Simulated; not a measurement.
# O6Fe4, r2SCAN: a self-consistent calculation at fixed positions

Program: an electronic-structure code (development build), plane waves with its own PAW datasets. The cell is a known structure type with other elements put in, at an estimated volume. It was generated, and needn't be a real material.

## Input

Lengths are in Å, energies in eV and positions fractional. Keys for the starting density, mixing and convergence are left out.

```yaml
crystal:
  lattice:
    - [4.786849, 0.0, 0.0]
    - [-2.393425, 1.381846, 4.524988]
    - [2.393425, -4.145539, 0.0]
  atoms:
    - { symbol: O, position: [0.5698, 0.75, 0.25] }
    - { symbol: O, position: [0.25, 0.75, 0.9302] }
    - { symbol: O, position: [0.9302, 0.75, 0.5698] }
    - { symbol: O, position: [0.4302, 0.25, 0.75] }
    - { symbol: O, position: [0.75, 0.25, 0.0698] }
    - { symbol: O, position: [0.0698, 0.25, 0.4302] }
    - { symbol: Fe, position: [0.3467, 0.0401, 0.3467], spin: 4.0 }
    - { symbol: Fe, position: [0.1533, 0.4599, 0.1533], spin: -4.0 }
    - { symbol: Fe, position: [0.6533, 0.9599, 0.6533], spin: 4.0 }
    - { symbol: Fe, position: [0.8467, 0.5401, 0.8467], spin: -4.0 }
kpoints:
  mp_grid: { grid: [5, 4, 5], shift: [0.0, 0.5, 0.0] }
magnetization:
  spin_polarized: true
scf:
  occupations: { method: fermi_dirac }
hamiltonian:
  pseudopotentials: { kind: paw }
  xc: r2scan
basis:
  ecutwfc: 500
```

## Result

- Free energy: -21355.2657 eV per cell, -2135.5266 eV per atom (its zero depends on the PAW datasets)
- Energy extrapolated to zero smearing: -21355.2643 eV per cell
- Valence electrons: 100
- k-points at the start of the run: 50
- Spin: collinear
- Total spin moment of the cell: about 0.0 μB

Electrons near each atom are the smooth valence density's integral over a sphere (radii in Å: O 0.95, Fe 1.40). The spheres may overlap, only waves up to 11 Å⁻¹ are summed, and the values aren't ionic charges. The spin moments are the program's own, from other spheres that don't overlap.

| Atom | Electrons | Spin moment, μB |
|---|---|---|
| O 1 | 5.85 | 0.00 |
| O 2 | 5.85 | 0.00 |
| O 3 | 5.85 | 0.00 |
| O 4 | 5.85 | 0.00 |
| O 5 | 5.85 | 0.00 |
| O 6 | 5.85 | 0.00 |
| Fe 7 | 16.54 | 3.56 |
| Fe 8 | 16.54 | -3.56 |
| Fe 9 | 16.54 | 3.56 |
| Fe 10 | 16.54 | -3.56 |

Long-wave Fourier components of the smooth valence density, as its integral over the cell times exp(-iG·r), in electrons:

| h k l | d, Å | Re | Im |
|---|---|---|---|
| 0 1 -1 | 3.538 | -18.3 | 0.00 |
| 1 0 1 | 3.538 | -18.3 | 0.00 |
| 1 -1 0 | 3.538 | -18.3 | 0.00 |
| 0 1 1 | 2.626 | -30.1 | 0.00 |
| 1 1 0 | 2.626 | -30.1 | 0.00 |
| 1 -2 1 | 2.626 | -30.1 | 0.00 |
| 2 -1 1 | 2.393 | 27.7 | 0.00 |
| 1 0 -1 | 2.393 | 27.7 | 0.00 |
| 1 -1 2 | 2.393 | 27.7 | 0.00 |
| 0 2 0 | 2.263 | 11.4 | 0.00 |
| 2 0 1 | 2.116 | -17.0 | 0.00 |
| 1 0 2 | 2.116 | 17.0 | 0.00 |
| 1 1 -1 | 2.116 | 17.0 | 0.00 |
| 1 -2 2 | 2.116 | -17.0 | 0.00 |

This state isn't known to be the ground state.
